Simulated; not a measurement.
# Sn6NdAs, PBE: a self-consistent calculation at fixed positions

Program: an electronic-structure code (development build), plane waves with its own PAW datasets. The cell is a stack of two films. It was generated, and needn't be a real material.

## Input

Lengths are in Å, energies in eV and positions fractional. Keys for the starting density, mixing and convergence are left out.

```yaml
crystal:
  lattice:
    - [4.428782, 0.029433, -0.008151]
    - [2.239795, 3.851588, 0.002741]
    - [-0.029252, 0.028246, 15.789712]
  atoms:
    - { symbol: Sn, position: [0.028789, 0.720179, 0.094869] }
    - { symbol: Sn, position: [0.344089, 0.090995, 0.341803] }
    - { symbol: Sn, position: [0.721626, 0.4174, 0.609452] }
    - { symbol: Sn, position: [0.308582, 0.143095, 0.149658] }
    - { symbol: Sn, position: [0.579674, 0.485861, 0.417957] }
    - { symbol: Sn, position: [0.011462, 0.736812, 0.674905] }
    - { symbol: Nd, position: [0.80228, 0.029087, 0.822067] }
    - { symbol: As, position: [0.523538, 0.620609, 0.922325] }
kpoints:
  mp_grid: { grid: [5, 5, 2], shift: [0.0, 0.0, 0.0] }
magnetization:
  spin_polarized: false
scf:
  occupations: { method: cold, width: 0.0844 }
  lower_state_search: "off"
hamiltonian:
  pseudopotentials: { kind: paw }
  xc: pbe
basis:
  ecutwfc: 420
```

## Result

- Free energy: -48327.6013 eV per cell, -6040.9502 eV per atom (its zero depends on the PAW datasets)
- Energy extrapolated to zero smearing: -48327.5884 eV per cell
- Valence electrons: 113
- k-points at the start of the run: 26
- Spin: not polarised

Electrons near each atom are the smooth valence density's integral over a sphere (radii in Å: Sn 1.40, Nd 1.40, As 1.40). The spheres may overlap, only waves up to 11 Å⁻¹ are summed, and the values aren't ionic charges.

| Atom | Electrons |
|---|---|
| Sn 1 | 12.38 |
| Sn 2 | 12.30 |
| Sn 3 | 12.33 |
| Sn 4 | 12.44 |
| Sn 5 | 12.29 |
| Sn 6 | 12.57 |
| Nd 7 | 11.63 |
| As 8 | 13.91 |

Long-wave Fourier components of the smooth valence density, as its integral over the cell times exp(-iG·r), in electrons:

| h k l | d, Å | Re | Im |
|---|---|---|---|
| 0 0 1 | 15.790 | 2.23 | 3.04 |
| 0 0 2 | 7.895 | -2.43 | -2.85 |
| 0 0 3 | 5.263 | 5.54 | -8.89 |
| 0 0 4 | 3.947 | -45.4 | 8.63 |
| 1 1 0 | 3.858 | 8.13 | -0.33 |
| 0 1 0 | 3.837 | -6.70 | 7.20 |
| 1 0 0 | 3.814 | -8.56 | 4.33 |
| 1 1 -1 | 3.749 | 3.26 | -13.2 |
| 1 1 1 | 3.746 | -13.3 | 29.5 |
| 0 1 1 | 3.731 | -4.57 | 3.97 |
| 0 1 -1 | 3.725 | 22.5 | 21.0 |
| 1 0 -1 | 3.711 | 29.8 | -19.1 |
| 1 0 1 | 3.703 | -21.6 | 2.24 |
| 1 1 -2 | 3.468 | -1.87 | -22.8 |

This state isn't known to be the ground state.
